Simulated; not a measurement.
# O4GaRuAu2, PBE with spin-orbit coupling: a self-consistent calculation at fixed positions

Program: an electronic-structure code (development build), plane waves with its own PAW datasets. The cell is a crystal's, with a point defect. It was generated, and needn't be a real material.

## Input

Lengths are in Å, energies in eV and positions fractional. Keys for the starting density, mixing and convergence are left out.

```yaml
crystal:
  lattice:
    - [2.971529, -0.008732, 0.003793]
    - [-1.493326, 2.572938, -0.004441]
    - [0.015561, -0.012055, 12.19544]
  atoms:
    - { symbol: O, position: [0.385134, 0.718982, 0.089607] }
    - { symbol: O, position: [0.681234, 0.310794, 0.586417] }
    - { symbol: O, position: [0.346546, 0.693726, 0.428248] }
    - { symbol: O, position: [0.723972, 0.402819, 0.917641] }
    - { symbol: Ga, position: [0.005169, 0.039319, 0.984006] }
    - { symbol: Ru, position: [0.94867, 0.97862, 0.499411], spin: 2, spin_axis: [0.00128, -0.00099, 1.0] }
    - { symbol: Au, position: [0.279667, 0.647582, 0.244559] }
    - { symbol: Au, position: [0.707437, 0.367425, 0.741551] }
kpoints:
  mp_grid: { grid: [7, 7, 2], shift: [0.0, 0.0, 0.5] }
magnetization:
  noncollinear: true
  spin_orbit: true
scf:
  occupations: { method: fermi_dirac }
hamiltonian:
  pseudopotentials: { kind: paw_fr }
  xc: pbe
basis:
  ecutwfc: 420
```

## Result

- Free energy: -38300.6677 eV per cell, -4787.5835 eV per atom (its zero depends on the PAW datasets)
- Energy extrapolated to zero smearing: -38300.6081 eV per cell
- Valence electrons: 91
- k-points at the start of the run: 98
- Spin: spinor wavefunctions
- Total spin moment of the cell: about (0.2, -0.2, 0.1) μB

Electrons near each atom are the smooth valence density's integral over a sphere (radii in Å: O 0.95, Ga 1.40, Ru 1.40, Au 1.40). The spheres may overlap, only waves up to 11 Å⁻¹ are summed, and the values aren't ionic charges. The spin moments are the program's own, under a smooth weight round each atom that overlaps its neighbours', so an atom can show some of a neighbour's spin and they needn't add up to the total.

| Atom | Electrons | Spin moment (x, y, z), μB |
|---|---|---|
| O 1 | 5.74 | 0.00, 0.00, 0.00 |
| O 2 | 5.89 | 0.05, -0.03, 0.03 |
| O 3 | 5.88 | 0.06, -0.04, 0.03 |
| O 4 | 5.82 | 0.00, 0.00, 0.00 |
| Ga 5 | 13.01 | 0.00, 0.00, 0.00 |
| Ru 6 | 16.36 | 0.17, -0.11, 0.10 |
| Au 7 | 17.98 | 0.00, 0.00, 0.00 |
| Au 8 | 18.08 | 0.01, 0.00, 0.00 |

Long-wave Fourier components of the smooth valence density, as its integral over the cell times exp(-iG·r), in electrons:

| h k l | d, Å | Re | Im |
|---|---|---|---|
| 0 0 1 | 12.195 | -3.47 | 1.41 |
| 0 0 2 | 6.098 | 3.21 | -1.37 |
| 0 0 3 | 4.065 | -2.50 | 3.07 |
| 0 0 4 | 3.049 | 33.2 | 8.84 |
| 1 -1 0 | 2.579 | -4.50 | 2.43 |
| 0 1 0 | 2.568 | -3.27 | 1.31 |
| 1 0 0 | 2.566 | 4.13 | 3.82 |
| 1 -1 1 | 2.525 | 22.7 | 2.12 |
| 1 -1 -1 | 2.521 | -20.4 | -1.69 |
| 0 1 -1 | 2.514 | -22.6 | -0.06 |
| 0 1 1 | 2.512 | 20.6 | -2.64 |
| 1 0 1 | 2.511 | -24.3 | -1.19 |
| 1 0 -1 | 2.510 | 26.1 | -4.00 |
| 0 0 5 | 2.439 | -2.65 | 2.95 |

This state isn't known to be the ground state.
